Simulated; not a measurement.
# Zr4C2S2, r2SCAN: a self-consistent calculation at fixed positions

Program: an electronic-structure code (development build), plane waves with its own PAW datasets. The cell is strained, with displaced atoms. It was generated, and needn't be a real material.

## Input

Lengths are in Å, energies in eV and positions fractional. Keys for the starting density, mixing and convergence are left out.

```yaml
crystal:
  lattice:
    - [1.757261, 3.071803, -0.042788]
    - [-1.656578, 3.013674, -0.027823]
    - [-0.053363, -0.145374, 12.137822]
  atoms:
    - { symbol: Zr, position: [0.241725, 0.411105, 0.084236] }
    - { symbol: Zr, position: [0.666719, 0.622885, 0.60037] }
    - { symbol: Zr, position: [0.363267, 0.307826, 0.365359] }
    - { symbol: Zr, position: [0.655124, 0.752149, 0.906502] }
    - { symbol: C, position: [0.854985, 0.018771, 0.032917] }
    - { symbol: C, position: [0.955899, 0.926145, 0.488559] }
    - { symbol: S, position: [0.728506, 0.642256, 0.244597] }
    - { symbol: S, position: [0.362535, 0.244438, 0.744523] }
kpoints:
  mp_grid: { grid: [6, 6, 2], shift: [0.0, 0.0, 0.5] }
magnetization:
  spin_polarized: false
scf:
  occupations: { method: fermi_dirac }
  lower_state_search: "off"
hamiltonian:
  pseudopotentials: { kind: paw }
  xc: r2scan
basis:
  ecutwfc: 500
```

## Result

- Free energy: -19101.9570 eV per cell, -2387.7446 eV per atom (its zero depends on the PAW datasets)
- Energy extrapolated to zero smearing: -19101.9079 eV per cell
- Valence electrons: 68
- k-points at the start of the run: 36
- Spin: not polarised

Electrons near each atom are the smooth valence density's integral over a sphere (radii in Å: Zr 1.40, C 1.06, S 1.32). The spheres may overlap, only waves up to 11 Å⁻¹ are summed, and the values aren't ionic charges.

| Atom | Electrons |
|---|---|
| Zr 1 | 10.88 |
| Zr 2 | 10.06 |
| Zr 3 | 10.23 |
| Zr 4 | 10.34 |
| C 5 | 4.27 |
| C 6 | 3.71 |
| S 7 | 5.77 |
| S 8 | 5.60 |

Long-wave Fourier components of the smooth valence density, as the integral over the cell of the density times exp(-iG·r), in electrons:

| h k l | d, Å | Re | Im |
|---|---|---|---|
| 0 0 1 | 12.135 | 2.50 | -2.33 |
| 0 0 2 | 6.067 | 7.56 | -0.70 |
| 0 0 3 | 4.045 | 6.90 | 0.33 |
| 1 1 0 | 3.041 | -13.4 | 4.42 |
| 0 0 4 | 3.034 | -8.39 | -6.19 |
| 1 0 0 | 3.019 | -8.03 | 2.87 |
| 1 1 -1 | 2.966 | -12.6 | 3.20 |
| 1 0 -1 | 2.943 | 8.43 | 1.86 |
| 0 1 0 | 2.934 | -7.92 | 1.47 |
| 1 1 1 | 2.933 | 4.19 | 2.17 |
| 1 0 1 | 2.917 | -5.12 | -3.45 |
| 0 1 -1 | 2.855 | 7.03 | -1.44 |
| 0 1 1 | 2.849 | -5.74 | 3.80 |
| 1 1 -2 | 2.744 | 5.53 | 5.11 |

This state isn't known to be the ground state.
